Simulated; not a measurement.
# Ir4Sn4Na4, PBE: a self-consistent calculation at fixed positions

Program: an electronic-structure code (development build), plane waves with its own PAW datasets. The cell is a known structure type with other elements put in, then strained and with its atoms displaced. It was generated, and needn't be a real material.

## Input

Lengths are in Å, energies in eV and positions fractional. Keys for the starting density, mixing and convergence are left out.

```yaml
crystal:
  lattice:
    - [7.334927, -0.078678, -0.026439]
    - [-0.085119, 7.748477, -0.267824]
    - [-0.01602, -0.150006, 4.349147]
  atoms:
    - { symbol: Ir, position: [0.198571, 0.388938, 0.26855] }
    - { symbol: Ir, position: [0.816624, 0.595722, 0.723011] }
    - { symbol: Ir, position: [0.706859, 0.126278, 0.197379] }
    - { symbol: Ir, position: [0.324852, 0.853945, 0.750986] }
    - { symbol: Sn, position: [0.286731, 0.094625, 0.224953] }
    - { symbol: Sn, position: [0.681961, 0.94905, 0.714221] }
    - { symbol: Sn, position: [0.83163, 0.417783, 0.285259] }
    - { symbol: Sn, position: [0.153018, 0.547286, 0.704088] }
    - { symbol: Na, position: [0.443633, 0.682667, 0.217119] }
    - { symbol: Na, position: [0.486047, 0.347739, 0.775007] }
    - { symbol: Na, position: [0.007679, 0.804943, 0.227247] }
    - { symbol: Na, position: [0.021159, 0.192064, 0.788872] }
kpoints:
  mp_grid: { grid: [3, 3, 4], shift: [0.5, 0.5, 0.5] }
magnetization:
  spin_polarized: false
scf:
  occupations: { method: fermi_dirac }
  lower_state_search: "off"
hamiltonian:
  pseudopotentials: { kind: paw }
  xc: pbe
basis:
  ecutwfc: 420
```

## Result

- Free energy: -77780.1153 eV per cell, -6481.6763 eV per atom (its zero depends on the PAW datasets)
- Energy extrapolated to zero smearing: -77780.0143 eV per cell
- Valence electrons: 160
- k-points at the start of the run: 18
- Spin: not polarised

Electrons near each atom are the smooth valence density's integral over a sphere (radii in Å: Ir 1.40, Sn 1.40, Na 1.40). The spheres may overlap, only waves up to 11 Å⁻¹ are summed, and the values aren't ionic charges.

| Atom | Electrons |
|---|---|
| Ir 1 | 16.45 |
| Ir 2 | 16.17 |
| Ir 3 | 16.09 |
| Ir 4 | 15.91 |
| Sn 5 | 12.42 |
| Sn 6 | 12.42 |
| Sn 7 | 12.78 |
| Sn 8 | 12.89 |
| Na 9 | 8.49 |
| Na 10 | 8.39 |
| Na 11 | 8.38 |
| Na 12 | 8.49 |

Long-wave Fourier components of the smooth valence density, as its integral over the cell times exp(-iG·r), in electrons:

| h k l | d, Å | Re | Im |
|---|---|---|---|
| 0 1 0 | 7.733 | -7.49 | -4.73 |
| 1 0 0 | 7.333 | 5.79 | -4.73 |
| 1 -1 0 | 5.381 | -23.0 | 6.71 |
| 1 1 0 | 5.263 | -16.2 | 0.38 |
| 0 0 1 | 4.341 | 0.22 | 0.19 |
| 0 1 -1 | 3.902 | 32.2 | -2.52 |
| 0 2 0 | 3.867 | 9.35 | 1.19 |
| 1 0 -1 | 3.750 | -0.40 | 2.34 |
| 1 0 1 | 3.722 | -7.90 | -3.80 |
| 0 1 1 | 3.679 | -12.7 | -6.51 |
| 2 0 0 | 3.667 | -30.8 | 4.80 |
| 1 -2 0 | 3.452 | -12.5 | 12.3 |
| 1 -1 1 | 3.450 | 3.32 | -2.43 |
| 1 1 -1 | 3.440 | 4.58 | 4.64 |

This state isn't known to be the ground state.
